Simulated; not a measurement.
# Sr2H2Ge2Ga2, r2SCAN: a self-consistent calculation at fixed positions

Program: an electronic-structure code (development build), plane waves with its own PAW datasets. The cell is disordered. It was generated, and needn't be a real material.

## Input

Lengths are in Å, energies in eV and positions fractional. Keys for the starting density, mixing and convergence are left out.

```yaml
crystal:
  lattice:
    - [5.418821, 0.140114, -0.393649]
    - [0.389235, 5.219346, -0.583695]
    - [-0.481499, 0.31363, 5.99046]
  atoms:
    - { symbol: Sr, position: [0.211638, 0.987092, 0.753801] }
    - { symbol: Sr, position: [0.888007, 0.653869, 0.225648] }
    - { symbol: H, position: [0.091557, 0.218373, 0.110693] }
    - { symbol: H, position: [0.597899, 0.67818, 0.854843] }
    - { symbol: Ge, position: [0.364742, 0.491924, 0.013795] }
    - { symbol: Ge, position: [0.742856, 0.181353, 0.430086] }
    - { symbol: Ga, position: [0.733854, 0.14944, 0.964401] }
    - { symbol: Ga, position: [0.363585, 0.458426, 0.546611] }
kpoints:
  mp_grid: { grid: [4, 4, 3], shift: [0.0, 0.0, 0.5] }
magnetization:
  spin_polarized: false
scf:
  occupations: { method: cold, width: 0.0881 }
  lower_state_search: "off"
hamiltonian:
  pseudopotentials: { kind: paw }
  xc: r2scan
basis:
  ecutwfc: 500
```

## Result

- Free energy: -23327.8932 eV per cell, -2915.9867 eV per atom (its zero depends on the PAW datasets)
- Energy extrapolated to zero smearing: -23327.8916 eV per cell
- Valence electrons: 76
- k-points at the start of the run: 26
- Spin: not polarised

Electrons near each atom are the smooth valence density's integral over a sphere (radii in Å: Sr 1.40, H 0.66, Ge 1.40, Ga 1.40). The spheres may overlap, only waves up to 11 Å⁻¹ are summed, and the values aren't ionic charges.

| Atom | Electrons |
|---|---|
| Sr 1 | 8.14 |
| Sr 2 | 8.14 |
| H 3 | 0.59 |
| H 4 | 0.59 |
| Ge 5 | 12.88 |
| Ge 6 | 12.86 |
| Ga 7 | 11.96 |
| Ga 8 | 11.91 |

Long-wave Fourier components of the smooth valence density, as the integral over the cell of the density times exp(-iG·r), in electrons:

| h k l | d, Å | Re | Im |
|---|---|---|---|
| 0 0 1 | 5.942 | 3.93 | -0.27 |
| 1 0 0 | 5.347 | -9.78 | 3.43 |
| 0 1 0 | 5.229 | -8.34 | -17.2 |
| 1 0 -1 | 4.296 | -14.4 | 5.18 |
| 0 1 -1 | 4.025 | -1.85 | -2.95 |
| 1 1 0 | 3.938 | 24.5 | 24.3 |
| 0 1 1 | 3.833 | 1.44 | 9.90 |
| 1 0 1 | 3.716 | 12.0 | -5.67 |
| 1 -1 0 | 3.566 | -0.22 | 12.3 |
| 1 1 -1 | 3.524 | -5.39 | -4.40 |
| 1 -1 -1 | 3.147 | 1.36 | -1.21 |
| 1 1 1 | 3.085 | 4.66 | 5.37 |
| 1 -1 1 | 2.976 | 0.68 | 7.09 |
| 0 0 2 | 2.971 | 22.3 | 3.53 |

This state isn't known to be the ground state.
